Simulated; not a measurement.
# Ba2W2O8, r2SCAN: a self-consistent calculation at fixed positions

Program: an electronic-structure code (development build), plane waves with its own PAW datasets. The cell is a known structure type with other elements put in, at an estimated volume. It was generated, and needn't be a real material.

## Input

Lengths are in Å, energies in eV and positions fractional. Keys for the starting density, mixing and convergence are left out.

```yaml
crystal:
  lattice:
    - [0.0, 5.623752, 0.0]
    - [5.623752, 0.0, 0.0]
    - [2.811876, 2.811876, -6.459326]
  atoms:
    - { symbol: Ba, position: [0.875, 0.625, 0.75] }
    - { symbol: Ba, position: [0.125, 0.375, 0.25] }
    - { symbol: W, position: [0.375, 0.125, 0.75] }
    - { symbol: W, position: [0.625, 0.875, 0.25] }
    - { symbol: O, position: [0.18532, 0.27827, 0.90008] }
    - { symbol: O, position: [0.77827, 0.9146, 0.40008] }
    - { symbol: O, position: [0.4146, 0.82165, 0.90008] }
    - { symbol: O, position: [0.32165, 0.68532, 0.40008] }
    - { symbol: O, position: [0.81468, 0.72173, 0.09992] }
    - { symbol: O, position: [0.22173, 0.0854, 0.59992] }
    - { symbol: O, position: [0.5854, 0.17835, 0.09992] }
    - { symbol: O, position: [0.67835, 0.31468, 0.59992] }
kpoints:
  mp_grid: { grid: [4, 4, 3], shift: [0.5, 0.5, 0.0] }
magnetization:
  spin_polarized: false
scf:
  occupations: { method: fermi_dirac, width: 0.0619 }
  lower_state_search: "off"
hamiltonian:
  pseudopotentials: { kind: paw }
  xc: r2scan
basis:
  ecutwfc: 500
```

## Result

- Free energy: -37285.3017 eV per cell, -3107.1085 eV per atom (its zero depends on the PAW datasets)
- Energy extrapolated to zero smearing: -37285.3017 eV per cell
- Valence electrons: 96
- k-points at the start of the run: 24
- Spin: not polarised

Electrons near each atom are the smooth valence density's integral over a sphere (radii in Å: Ba 1.40, W 1.40, O 0.95). The spheres may overlap, only waves up to 11 Å⁻¹ are summed, and the values aren't ionic charges.

| Atom | Electrons |
|---|---|
| Ba 1 | 7.32 |
| Ba 2 | 7.32 |
| W 3 | 14.67 |
| W 4 | 14.67 |
| O 5 | 5.85 |
| O 6 | 5.85 |
| O 7 | 5.85 |
| O 8 | 5.85 |
| O 9 | 5.85 |
| O 10 | 5.85 |
| O 11 | 5.85 |
| O 12 | 5.85 |

Long-wave Fourier components of the smooth valence density, as its integral over the cell times exp(-iG·r), in electrons:

| h k l | d, Å | Re | Im |
|---|---|---|---|
| 0 1 0 | 5.156 | 13.8 | 0.00 |
| 0 1 1 | 5.156 | 13.8 | 0.00 |
| 1 0 0 | 5.156 | -13.8 | 0.00 |
| 1 0 1 | 5.156 | 13.8 | 0.00 |
| 0 1 2 | 3.419 | -15.8 | 0.00 |
| 0 1 -1 | 3.419 | -15.8 | 0.00 |
| 1 0 2 | 3.419 | 15.8 | 0.00 |
| 1 0 -1 | 3.419 | -15.8 | 0.00 |
| 1 1 0 | 3.386 | -26.8 | 0.00 |
| 1 1 2 | 3.386 | 26.8 | 0.00 |
| 1 -1 1 | 3.386 | 26.8 | 0.00 |
| 1 -1 -1 | 3.386 | -26.8 | 0.00 |
| 0 0 2 | 3.230 | -11.4 | 0.00 |
| 0 2 1 | 2.812 | 4.95 | 0.00 |

This state isn't known to be the ground state.
